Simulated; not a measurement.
# TeIBi, PBE: a self-consistent calculation at fixed positions

Program: an electronic-structure code (development build), plane waves with its own PAW datasets. The cell is strained, with displaced atoms. It was generated, and needn't be a real material.

## Input

Lengths are in Å, energies in eV and positions fractional. Keys for the starting density, mixing and convergence are left out.

```yaml
crystal:
  lattice:
    - [4.465401, -0.001918, -0.004328]
    - [-2.234362, 3.869574, -0.00332]
    - [-0.006806, -0.009959, 7.050253]
  atoms:
    - { symbol: Te, position: [0.654088, 0.328787, 0.432314] }
    - { symbol: I, position: [0.353321, 0.675133, 0.729174] }
    - { symbol: Bi, position: [0.994818, 0.970801, 0.012675] }
kpoints:
  mp_grid: { grid: [5, 5, 3], shift: [0.5, 0.0, 0.5] }
magnetization:
  spin_polarized: false
scf:
  occupations: { method: fermi_dirac }
  lower_state_search: "off"
hamiltonian:
  pseudopotentials: { kind: paw }
  xc: pbe
basis:
  ecutwfc: 420
```

## Result

- Free energy: -26888.1851 eV per cell, -8962.7284 eV per atom (its zero depends on the PAW datasets)
- Energy extrapolated to zero smearing: -26888.1494 eV per cell
- Valence electrons: 48
- k-points at the start of the run: 38
- Spin: not polarised

Electrons near each atom are the smooth valence density's integral over a sphere (radii in Å: Te 1.40, I 1.40, Bi 1.40). The spheres may overlap, only waves up to 11 Å⁻¹ are summed, and the values aren't ionic charges.

| Atom | Electrons |
|---|---|
| Te 1 | 13.91 |
| I 2 | 14.95 |
| Bi 3 | 12.58 |

Long-wave Fourier components of the smooth valence density, as its integral over the cell times exp(-iG·r), in electrons:

| h k l | d, Å | Re | Im |
|---|---|---|---|
| 0 0 1 | 7.050 | -2.09 | 8.04 |
| 1 -1 0 | 3.869 | -0.73 | -0.65 |
| 0 1 0 | 3.869 | -1.22 | 2.61 |
| 1 0 0 | 3.866 | -3.88 | -0.01 |
| 0 0 2 | 3.525 | 5.00 | 3.71 |
| 0 1 -1 | 3.396 | 27.2 | 12.2 |
| 1 0 -1 | 3.394 | 2.68 | -1.40 |
| 1 -1 -1 | 3.392 | 27.4 | 9.31 |
| 1 -1 1 | 3.391 | -0.21 | 2.23 |
| 0 1 1 | 3.388 | 0.31 | 4.96 |
| 1 0 1 | 3.385 | 27.2 | -11.2 |
| 0 1 -2 | 2.609 | 0.17 | -8.29 |
| 1 0 -2 | 2.609 | 15.5 | 14.6 |
| 1 -1 -2 | 2.606 | 0.46 | -10.6 |

This state isn't known to be the ground state.
